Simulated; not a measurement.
# In4S8Mn2, LDA +U: a self-consistent calculation at fixed positions

Program: an electronic-structure code (development build), plane waves with its own PAW datasets. The cell is strained, with displaced atoms. It was generated, and needn't be a real material.

## Input

Lengths are in Å, energies in eV and positions fractional. Keys for the starting density, mixing and convergence are left out.

```yaml
crystal:
  lattice:
    - [0.089262, 5.439342, 5.468242]
    - [5.408663, 0.072286, 5.485219]
    - [5.416599, 5.464255, 0.06435]
  atoms:
    - { symbol: In, position: [0.63412, 0.631832, 0.618056] }
    - { symbol: In, position: [0.124439, 0.627907, 0.613112] }
    - { symbol: In, position: [0.605017, 0.63269, 0.131926] }
    - { symbol: In, position: [0.629018, 0.10867, 0.640639] }
    - { symbol: S, position: [0.383789, 0.386589, 0.361739] }
    - { symbol: S, position: [0.370176, 0.914192, 0.835917] }
    - { symbol: S, position: [0.360098, 0.406181, 0.855794] }
    - { symbol: S, position: [0.889066, 0.388128, 0.867392] }
    - { symbol: S, position: [0.89209, 0.367097, 0.374351] }
    - { symbol: S, position: [0.886497, 0.880524, 0.85279] }
    - { symbol: S, position: [0.383151, 0.844358, 0.395655] }
    - { symbol: S, position: [0.858439, 0.885716, 0.375661] }
    - { symbol: Mn, position: [0.003429, 0.980899, 0.021909], spin: 4.5 }
    - { symbol: Mn, position: [0.272429, 0.253782, 0.253819], spin: -4.5 }
kpoints:
  mp_grid: { grid: [3, 3, 3], shift: [0.0, 0.5, 0.0] }
magnetization:
  spin_polarized: true
scf:
  occupations: { method: fermi_dirac }
  lower_state_search: "off"
hamiltonian:
  pseudopotentials: { kind: paw }
  xc: lda
  hubbard:
    projectors: all-electron-ortho-atomic
    sites: [{ species: Mn, l: d, u_eff: 6.91 }]
basis:
  ecutwfc: 420
```

## Result

- Free energy: -36470.1491 eV per cell, -2605.0106 eV per atom (its zero depends on the PAW datasets)
- Energy extrapolated to zero smearing: -36470.1483 eV per cell
- Valence electrons: 130
- k-points at the start of the run: 14
- Spin: collinear
- Total spin moment of the cell: about 0.0 μB

Electrons near each atom are the smooth valence density's integral over a sphere (radii in Å: In 1.40, S 1.32, Mn 1.40). The spheres may overlap, only waves up to 11 Å⁻¹ are summed, and the values aren't ionic charges. The spin moments are the program's own, from other spheres that don't overlap.

| Atom | Electrons | Spin moment, μB |
|---|---|---|
| In 1 | 11.38 | 0.00 |
| In 2 | 11.44 | 0.00 |
| In 3 | 11.33 | 0.00 |
| In 4 | 11.40 | 0.00 |
| S 5 | 5.41 | 0.01 |
| S 6 | 5.36 | 0.01 |
| S 7 | 5.28 | -0.01 |
| S 8 | 5.26 | 0.01 |
| S 9 | 5.26 | 0.00 |
| S 10 | 5.30 | 0.01 |
| S 11 | 5.33 | 0.00 |
| S 12 | 5.42 | 0.00 |
| Mn 13 | 14.16 | 4.16 |
| Mn 14 | 14.09 | -4.19 |

Long-wave Fourier components of the smooth valence density, as its integral over the cell times exp(-iG·r), in electrons:

| h k l | d, Å | Re | Im |
|---|---|---|---|
| 1 1 1 | 6.333 | 0.72 | -4.40 |
| 0 0 1 | 6.234 | -5.41 | 1.90 |
| 0 1 0 | 6.221 | -1.75 | 5.92 |
| 1 0 0 | 6.194 | -3.72 | 1.10 |
| 1 1 0 | 5.444 | -0.81 | 3.55 |
| 1 0 1 | 5.415 | -0.29 | 0.26 |
| 0 1 1 | 5.367 | 0.19 | 0.42 |
| 2 1 1 | 3.856 | 22.3 | -2.11 |
| 1 2 1 | 3.851 | 22.9 | -2.27 |
| 1 1 2 | 3.846 | 22.4 | -5.46 |
| 0 1 -1 | 3.823 | 22.7 | -2.47 |
| 1 0 -1 | 3.794 | 22.8 | -1.68 |
| 1 -1 0 | 3.778 | 22.8 | 1.46 |
| 2 2 1 | 3.304 | 16.4 | -20.6 |

This state isn't known to be the ground state.
